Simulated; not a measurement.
# TiS2Li, HSE06: a self-consistent calculation at fixed positions

Program: an electronic-structure code (development build), plane waves with its own PAW datasets. The cell is strained, with displaced atoms. It was generated, and needn't be a real material.

## Input

Lengths are in Å, energies in eV and positions fractional. Keys for the starting density, mixing and convergence are left out.

```yaml
crystal:
  lattice:
    - [1.668289, 2.819145, -0.060086]
    - [-1.765782, 2.875432, -0.003081]
    - [-0.101979, -0.065241, 6.360195]
  atoms:
    - { symbol: Ti, position: [0.953328, 0.995175, 0.994063], spin: 1.0 }
    - { symbol: S, position: [0.359423, 0.354319, 0.236415], spin: 0.0 }
    - { symbol: S, position: [0.651324, 0.676372, 0.762852], spin: 0.0 }
    - { symbol: Li, position: [0.016772, 0.97874, 0.493323], spin: 0.0 }
kpoints:
  mp_grid: { grid: [6, 6, 3], shift: [0, 0, 0] }
magnetization:
  spin_polarized: true
scf:
  occupations: { method: gaussian, width: 0.0548 }
hamiltonian:
  pseudopotentials: { kind: paw }
  xc: hse06
basis:
  ecutwfc: 420
```

## Result

- Free energy: -4514.8172 eV per cell, -1128.7043 eV per atom (its zero depends on the PAW datasets)
- Energy extrapolated to zero smearing: -4514.8172 eV per cell
- Valence electrons: 27
- k-points at the start of the run: 56
- Spin: collinear
- Total spin moment of the cell: about 1.0 μB

Electrons near each atom are the smooth valence density's integral over a sphere (radii in Å: Ti 1.40, S 1.32, Li 1.40). The spheres may overlap, only waves up to 11 Å⁻¹ are summed, and the values aren't ionic charges. The spin moments are the program's own, from other spheres that don't overlap.

| Atom | Electrons | Spin moment, μB |
|---|---|---|
| Ti 1 | 11.09 | 0.70 |
| S 2 | 5.52 | 0.00 |
| S 3 | 5.56 | 0.00 |
| Li 4 | 2.84 | 0.01 |

Long-wave Fourier components of the smooth valence density, as its integral over the cell times exp(-iG·r), in electrons:

| h k l | d, Å | Re | Im |
|---|---|---|---|
| 0 0 1 | 6.356 | 8.73 | 0.27 |
| 0 0 2 | 3.178 | 3.58 | 0.71 |
| 0 1 0 | 2.984 | 6.27 | 0.74 |
| 1 0 0 | 2.895 | 5.43 | 1.95 |
| 1 1 0 | 2.846 | 6.70 | 2.51 |
| 0 1 1 | 2.719 | 1.02 | 0.53 |
| 0 1 -1 | 2.683 | 8.27 | -0.55 |
| 1 0 -1 | 2.675 | 7.78 | 1.82 |
| 1 1 -1 | 2.619 | 0.60 | 2.42 |
| 1 0 1 | 2.597 | 0.93 | 2.31 |
| 1 1 1 | 2.576 | 7.71 | 1.67 |
| 0 1 2 | 2.194 | 7.78 | 0.83 |
| 1 0 -2 | 2.183 | 8.51 | 0.76 |
| 0 1 -2 | 2.157 | 8.28 | -0.33 |

This state isn't known to be the ground state. A hybrid can settle in a wrong state on a partly filled d or f shell, so these values are doubtful.
